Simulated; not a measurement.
# Cd4Pd4, PBE: a self-consistent calculation at fixed positions

Program: an electronic-structure code (development build), plane waves with its own PAW datasets. The cell is strained, with displaced atoms. It was generated, and needn't be a real material.

## Input

Lengths are in Å, energies in eV and positions fractional. Keys for the starting density, mixing and convergence are left out.

```yaml
crystal:
  lattice:
    - [3.030761, 3.255617, -3.63213]
    - [-2.880508, 2.98284, 3.529967]
    - [3.067083, 0.013864, 3.673976]
  atoms:
    - { symbol: Cd, position: [0.011794, 0.99875, 0.015526] }
    - { symbol: Cd, position: [0.492738, 0.502306, 0.995967] }
    - { symbol: Cd, position: [0.763834, 0.251322, 0.509443] }
    - { symbol: Cd, position: [0.249978, 0.754982, 0.503982] }
    - { symbol: Pd, position: [0.249655, 0.257651, 0.498183] }
    - { symbol: Pd, position: [0.744701, 0.746388, 0.509525] }
    - { symbol: Pd, position: [0.490875, 0.990162, 0.003294] }
    - { symbol: Pd, position: [0.001237, 0.503835, 0.007224] }
kpoints:
  mp_grid: { grid: [4, 4, 4], shift: [0.5, 0.5, 0.5] }
magnetization:
  spin_polarized: false
scf:
  occupations: { method: fermi_dirac }
  lower_state_search: "off"
hamiltonian:
  pseudopotentials: { kind: paw }
  xc: pbe
basis:
  ecutwfc: 420
```

## Result

- Free energy: -60912.3536 eV per cell, -7614.0442 eV per atom (its zero depends on the PAW datasets)
- Energy extrapolated to zero smearing: -60912.3170 eV per cell
- Valence electrons: 152
- k-points at the start of the run: 32
- Spin: not polarised

Electrons near each atom are the smooth valence density's integral over a sphere (radii in Å: Cd 1.40, Pd 1.40). The spheres may overlap, only waves up to 11 Å⁻¹ are summed, and the values aren't ionic charges.

| Atom | Electrons |
|---|---|
| Cd 1 | 18.89 |
| Cd 2 | 18.89 |
| Cd 3 | 18.87 |
| Cd 4 | 18.91 |
| Pd 5 | 17.29 |
| Pd 6 | 17.27 |
| Pd 7 | 17.27 |
| Pd 8 | 17.29 |

Long-wave Fourier components of the smooth valence density, as its integral over the cell times exp(-iG·r), in electrons:

| h k l | d, Å | Re | Im |
|---|---|---|---|
| 1 0 0 | 5.292 | 1.02 | -3.16 |
| 0 1 0 | 5.007 | -0.71 | 1.70 |
| 0 0 1 | 4.704 | -0.04 | -0.06 |
| 1 -1 0 | 4.558 | -0.04 | 1.15 |
| 1 0 -1 | 3.690 | 0.60 | -0.44 |
| 0 1 1 | 3.643 | 0.12 | -0.04 |
| 1 -1 -1 | 3.625 | 7.01 | -1.18 |
| 1 0 1 | 3.364 | -2.45 | -4.49 |
| 0 1 -1 | 3.247 | 0.84 | 2.82 |
| 1 1 0 | 3.115 | 7.14 | -3.40 |
| 1 -1 1 | 3.007 | 6.82 | -2.54 |
| 2 -1 0 | 2.797 | -2.52 | -2.68 |
| 1 -2 0 | 2.669 | -2.81 | -0.95 |
| 2 0 0 | 2.646 | -0.05 | 1.72 |

This state isn't known to be the ground state.
